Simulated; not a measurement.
# WNi, a composed functional: a self-consistent calculation at fixed positions

Program: an electronic-structure code (development build), plane waves with its own PAW datasets. The cell is a known structure type with other elements put in, at an estimated volume. It was generated, and needn't be a real material.

## Input

Lengths are in Å, energies in eV and positions fractional. Keys for the starting density, mixing and convergence are left out.

```yaml
crystal:
  lattice:
    - [2.94774, 0.0, 0.0]
    - [0.0, 2.94774, 0.0]
    - [0.0, 0.0, 2.94774]
  atoms:
    - { symbol: W, position: [0.0, 0.0, 0.0] }
    - { symbol: Ni, position: [0.5, 0.5, 0.5] }
kpoints:
  mp_grid: { grid: [6, 6, 6], shift: [0.5, 0.5, 0.5] }
magnetization:
  spin_polarized: false
scf:
  occupations: { method: fermi_dirac }
  lower_state_search: "off"
hamiltonian:
  pseudopotentials: { kind: paw }
  xc: { exchange: r2scan, correlation: pbesol }
basis:
  ecutwfc: 500
```

## Result

- Free energy: -16258.5618 eV per cell, -8129.2809 eV per atom (its zero depends on the PAW datasets)
- Energy extrapolated to zero smearing: -16258.5123 eV per cell
- Valence electrons: 32
- k-points at the start of the run: 10
- Spin: not polarised

Electrons near each atom are the smooth valence density's integral over a sphere (radii in Å: W 1.40, Ni 1.38). The spheres may overlap, only waves up to 11 Å⁻¹ are summed, and the values aren't ionic charges.

| Atom | Electrons |
|---|---|
| W 1 | 12.77 |
| Ni 2 | 18.35 |

Long-wave Fourier components of the smooth valence density, as the integral over the cell of the density times exp(-iG·r), in electrons:

| h k l | d, Å | Re | Im |
|---|---|---|---|
| 0 0 1 | 2.948 | -6.35 | 0.00 |
| 0 1 0 | 2.948 | -6.35 | 0.00 |
| 1 0 0 | 2.948 | -6.35 | 0.00 |
| 0 1 1 | 2.084 | 15.0 | 0.00 |
| 0 1 -1 | 2.084 | 15.0 | 0.00 |
| 1 0 1 | 2.084 | 15.0 | 0.00 |
| 1 0 -1 | 2.084 | 15.0 | 0.00 |
| 1 1 0 | 2.084 | 15.0 | 0.00 |
| 1 -1 0 | 2.084 | 15.0 | 0.00 |
| 1 1 1 | 1.702 | -6.30 | 0.00 |
| 1 1 -1 | 1.702 | -6.30 | 0.00 |
| 1 -1 1 | 1.702 | -6.30 | 0.00 |
| 1 -1 -1 | 1.702 | -6.30 | 0.00 |
| 0 0 2 | 1.474 | 9.45 | 0.00 |

This state isn't known to be the ground state. Spin polarisation was switched off, and a magnetic state may lie much lower.
